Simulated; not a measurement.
# O2LaRb, a composed functional: a self-consistent calculation at fixed positions

Program: an electronic-structure code (development build), plane waves with its own PAW datasets. The cell is a known structure type with other elements put in, at an estimated volume. It was generated, and needn't be a real material.

## Input

Lengths are in Å, energies in eV and positions fractional. Keys for the starting density, mixing and convergence are left out.

```yaml
crystal:
  lattice:
    - [1.777701, 3.079062, 0.0]
    - [-1.777701, 3.079062, 0.0]
    - [0.0, -2.052708, 6.68361]
  atoms:
    - { symbol: O, position: [0.223, 0.223, 0.669] }
    - { symbol: O, position: [0.777, 0.777, 0.331] }
    - { symbol: La, position: [0.5, 0.5, 0.5] }
    - { symbol: Rb, position: [0.0, 0.0, 0.0] }
kpoints:
  mp_grid: { grid: [6, 6, 3], shift: [0.0, 0.0, 0.5] }
magnetization:
  spin_polarized: false
scf:
  occupations: { method: fermi_dirac }
  lower_state_search: "off"
hamiltonian:
  pseudopotentials: { kind: paw }
  xc:
    exchange: { pbe: { weight: 1.0, kappa: 1.047, mu: 0.2102 } }
    correlation: lyp
basis:
  ecutwfc: 420
```

## Result

- Free energy: -10645.1546 eV per cell, -2661.2887 eV per atom (its zero depends on the PAW datasets)
- Energy extrapolated to zero smearing: -10645.1546 eV per cell
- Valence electrons: 32
- k-points at the start of the run: 34
- Spin: not polarised

Electrons near each atom are the smooth valence density's integral over a sphere (radii in Å: O 0.95, La 1.40, Rb 1.40). The spheres may overlap, only waves up to 11 Å⁻¹ are summed, and the values aren't ionic charges.

| Atom | Electrons |
|---|---|
| O 1 | 5.72 |
| O 2 | 5.72 |
| La 3 | 8.52 |
| Rb 4 | 7.50 |

Long-wave Fourier components of the smooth valence density, as its integral over the cell times exp(-iG·r), in electrons:

| h k l | d, Å | Re | Im |
|---|---|---|---|
| 0 0 1 | 6.684 | -7.04 | 0.00 |
| 0 0 2 | 3.342 | 4.31 | 0.00 |
| 0 1 0 | 3.043 | 1.63 | 0.00 |
| 1 0 0 | 3.043 | 1.63 | 0.00 |
| 1 1 -1 | 3.043 | 1.63 | 0.00 |
| 0 1 -1 | 2.943 | -0.54 | 0.00 |
| 1 0 -1 | 2.943 | -0.54 | 0.00 |
| 1 1 0 | 2.943 | -0.54 | 0.00 |
| 0 1 1 | 2.624 | 13.2 | 0.00 |
| 1 0 1 | 2.624 | 13.2 | 0.00 |
| 1 1 -2 | 2.624 | 13.2 | 0.00 |
| 0 1 -2 | 2.442 | 6.06 | 0.00 |
| 1 0 -2 | 2.442 | 6.06 | 0.00 |
| 1 1 1 | 2.442 | 6.06 | 0.00 |

This state isn't known to be the ground state.
